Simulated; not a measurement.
# N2C2OSiH8, a composed functional: a self-consistent calculation at fixed positions

Program: an electronic-structure code (development build), plane waves with its own PAW datasets. The system is an isolated atom, molecule or cluster in a periodic box.

## Input

Lengths are in Å, energies in eV and positions fractional. Keys for the starting density, mixing and convergence are left out.

```yaml
crystal:
  lattice:
    - [15.113779, 0.0, 0.0]
    - [0.0, 17.85453, 0.0]
    - [0.0, 0.0, 17.528769]
  atoms:
    - { symbol: "N", position: [0.500348544, 0.363029576, 0.379064925] }
    - { symbol: "N", position: [0.458168617, 0.382232396, 0.438851269] }
    - { symbol: C, position: [0.501141705, 0.426207878, 0.497241706] }
    - { symbol: O, position: [0.520768484, 0.4990609, 0.466698296] }
    - { symbol: C, position: [0.563958557, 0.542345108, 0.524308967] }
    - { symbol: Si, position: [0.478023824, 0.590090637, 0.586418955] }
    - { symbol: H, position: [0.4699357, 0.332700861, 0.338883899] }
    - { symbol: H, position: [0.564954667, 0.39979409, 0.512623415] }
    - { symbol: H, position: [0.459900148, 0.431224198, 0.54655028] }
    - { symbol: H, position: [0.606966755, 0.507511784, 0.55822306] }
    - { symbol: H, position: [0.60293233, 0.585516595, 0.4977195] }
    - { symbol: H, position: [0.393033245, 0.57816149, 0.554384709] }
    - { symbol: H, position: [0.498043271, 0.667299139, 0.591713684] }
    - { symbol: H, position: [0.482827733, 0.558260687, 0.661116101] }
kpoints:
  mp_grid: { grid: [1, 1, 1], shift: [0.0, 0.0, 0.0] }
magnetization:
  spin_polarized: false
scf:
  occupations: { method: gaussian, width: 0.0256 }
  lower_state_search: "off"
hamiltonian:
  pseudopotentials: { kind: paw }
  xc: { exchange: r2scan, correlation: pbe }
basis:
  ecutwfc: 500
```

## Result

- Free energy: -2605.9773 eV per cell, -186.1412 eV per atom (its zero depends on the PAW datasets)
- Energy extrapolated to zero smearing: -2605.9773 eV per cell
- Valence electrons: 36
- k-points at the start of the run: 1
- Spin: not polarised

Electrons near each atom are the smooth valence density's integral over a sphere (radii in Å: N 1.02, C 1.06, O 0.95, Si 1.40, H 0.66). The spheres may overlap, only waves up to 11 Å⁻¹ are summed, and the values aren't ionic charges.

| Atom | Electrons |
|---|---|
| N 1 | 5.43 |
| N 2 | 5.46 |
| C 3 | 4.87 |
| O 4 | 5.97 |
| C 5 | 4.70 |
| Si 6 | 4.34 |
| H 7 | 1.00 |
| H 8 | 0.88 |
| H 9 | 0.93 |
| H 10 | 0.91 |
| H 11 | 0.90 |
| H 12 | 0.77 |
| H 13 | 0.78 |
| H 14 | 0.77 |

Long-wave Fourier components of the smooth valence density, as its integral over the cell times exp(-iG·r), in electrons:

| h k l | d, Å | Re | Im |
|---|---|---|---|
| 0 1 0 | 17.855 | -29.7 | -5.38 |
| 0 0 1 | 17.529 | -31.7 | -2.48 |
| 1 0 0 | 15.114 | -33.9 | 0.94 |
| 0 1 1 | 12.508 | 20.1 | 5.54 |
| 0 1 -1 | 12.508 | 33.1 | 3.17 |
| 1 1 0 | 11.536 | 27.0 | 4.10 |
| 1 -1 0 | 11.536 | 28.9 | -6.76 |
| 1 0 1 | 11.446 | 29.6 | 1.44 |
| 1 0 -1 | 11.446 | 30.0 | -3.77 |
| 1 1 1 | 9.636 | -17.7 | -3.69 |
| 1 1 -1 | 9.636 | -30.3 | -2.19 |
| 1 -1 1 | 9.636 | -31.9 | 3.97 |
| 1 -1 -1 | 9.636 | -19.7 | 7.82 |
| 0 2 0 | 8.927 | 15.1 | 6.75 |

This state isn't known to be the ground state.
